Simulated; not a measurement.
# TlPd3, r2SCAN: a self-consistent calculation at fixed positions

Program: an electronic-structure code (development build), plane waves with its own PAW datasets. The cell is a slab in vacuum. It was generated, and needn't be a real material.

## Input

Lengths are in Å, energies in eV and positions fractional. Keys for the starting density, mixing and convergence are left out.

```yaml
crystal:
  lattice:
    - [4.707167, 0.0, 0.0]
    - [-1.172409, 4.490824, 0.0]
    - [0.0, 0.0, 13.391825]
  atoms:
    - { symbol: Tl, position: [0.330396, 0.590118, 0.168427] }
    - { symbol: Pd, position: [0.910448, 0.646409, 0.055974] }
    - { symbol: Pd, position: [0.338015, 0.147949, 0.057032] }
    - { symbol: Pd, position: [0.883104, 0.097143, 0.162624] }
kpoints:
  mp_grid: { grid: [4, 4, 1], shift: [0.0, 0.0, 0.0] }
magnetization:
  spin_polarized: false
scf:
  occupations: { method: fermi_dirac }
  lower_state_search: "off"
hamiltonian:
  pseudopotentials: { kind: paw }
  xc: r2scan
basis:
  ecutwfc: 500
```

## Result

- Free energy: -32412.4799 eV per cell, -8103.1200 eV per atom (its zero depends on the PAW datasets)
- Energy extrapolated to zero smearing: -32412.4010 eV per cell
- Valence electrons: 67
- k-points at the start of the run: 10
- Spin: not polarised

Electrons near each atom are the smooth valence density's integral over a sphere (radii in Å: Tl 1.40, Pd 1.40). The spheres may overlap, only waves up to 11 Å⁻¹ are summed, and the values aren't ionic charges.

| Atom | Electrons |
|---|---|
| Tl 1 | 11.39 |
| Pd 2 | 17.24 |
| Pd 3 | 17.25 |
| Pd 4 | 17.23 |

Long-wave Fourier components of the smooth valence density, as its integral over the cell times exp(-iG·r), in electrons:

| h k l | d, Å | Re | Im |
|---|---|---|---|
| 0 0 1 | 13.392 | 48.3 | -38.1 |
| 0 0 2 | 6.696 | 11.6 | -45.6 |
| 1 0 0 | 4.554 | 11.1 | -3.19 |
| 0 1 0 | 4.491 | 3.93 | -3.42 |
| 0 0 3 | 4.464 | -10.1 | -26.6 |
| 1 0 1 | 4.312 | 7.31 | -10.0 |
| 1 0 -1 | 4.312 | 8.29 | 3.57 |
| 0 1 1 | 4.258 | -0.60 | -5.24 |
| 0 1 -1 | 4.258 | 5.05 | 1.34 |
| 1 0 2 | 3.766 | -0.21 | -11.7 |
| 1 0 -2 | 3.766 | 2.13 | 4.76 |
| 0 1 2 | 3.730 | -4.67 | -2.59 |
| 0 1 -2 | 3.730 | 1.73 | 4.96 |
| 1 -1 0 | 3.699 | 6.29 | -4.42 |

This state isn't known to be the ground state.
